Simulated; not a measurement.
# OsAl, a composed functional: a self-consistent calculation at fixed positions

Program: an electronic-structure code (development build), plane waves with its own PAW datasets. The cell is a known structure type with other elements put in, at an estimated volume. It was generated, and needn't be a real material.

## Input

Lengths are in Å, energies in eV and positions fractional. Keys for the starting density, mixing and convergence are left out.

```yaml
crystal:
  lattice:
    - [0.0, 2.11131266, 2.11131266]
    - [2.11131266, 0.0, 2.11131266]
    - [2.11131266, 2.11131266, 0.0]
  atoms:
    - { symbol: Os, position: [0.5, 0.5, 0.5] }
    - { symbol: Al, position: [0.0, 0.0, 0.0] }
kpoints:
  mp_grid: { grid: [7, 7, 7], shift: [0.0, 0.0, 0.0] }
magnetization:
  spin_polarized: false
scf:
  occupations: { method: fermi_dirac, width: 0.0864 }
  lower_state_search: "off"
hamiltonian:
  pseudopotentials: { kind: paw }
  xc: { exchange: b88, correlation: none }
basis:
  ecutwfc: 420
```

## Result

- Free energy: -11812.5691 eV per cell, -5906.2845 eV per atom (its zero depends on the PAW datasets)
- Energy extrapolated to zero smearing: -11812.5558 eV per cell
- Valence electrons: 19
- k-points at the start of the run: 20
- Spin: not polarised

Electrons near each atom are the smooth valence density's integral over a sphere (radii in Å: Os 1.40, Al 1.40). The spheres may overlap, only waves up to 11 Å⁻¹ are summed, and the values aren't ionic charges.

| Atom | Electrons |
|---|---|
| Os 1 | 16.51 |
| Al 2 | 5.96 |

Long-wave Fourier components of the smooth valence density, as its integral over the cell times exp(-iG·r), in electrons:

| h k l | d, Å | Re | Im |
|---|---|---|---|
| 0 0 1 | 2.438 | -7.08 | 0.00 |
| 0 1 0 | 2.438 | -7.08 | 0.00 |
| 1 0 0 | 2.438 | -7.08 | 0.00 |
| 1 1 1 | 2.438 | -7.08 | 0.00 |
| 0 1 1 | 2.111 | 5.69 | 0.00 |
| 1 0 1 | 2.111 | 5.69 | 0.00 |
| 1 1 0 | 2.111 | 5.69 | 0.00 |
| 0 1 -1 | 1.493 | 2.31 | 0.00 |
| 1 0 -1 | 1.493 | 2.31 | 0.00 |
| 1 1 2 | 1.493 | 2.31 | 0.00 |
| 1 -1 0 | 1.493 | 2.31 | 0.00 |
| 1 2 1 | 1.493 | 2.31 | 0.00 |
| 2 1 1 | 1.493 | 2.31 | 0.00 |
| 0 1 2 | 1.273 | -1.49 | 0.00 |

This state isn't known to be the ground state.
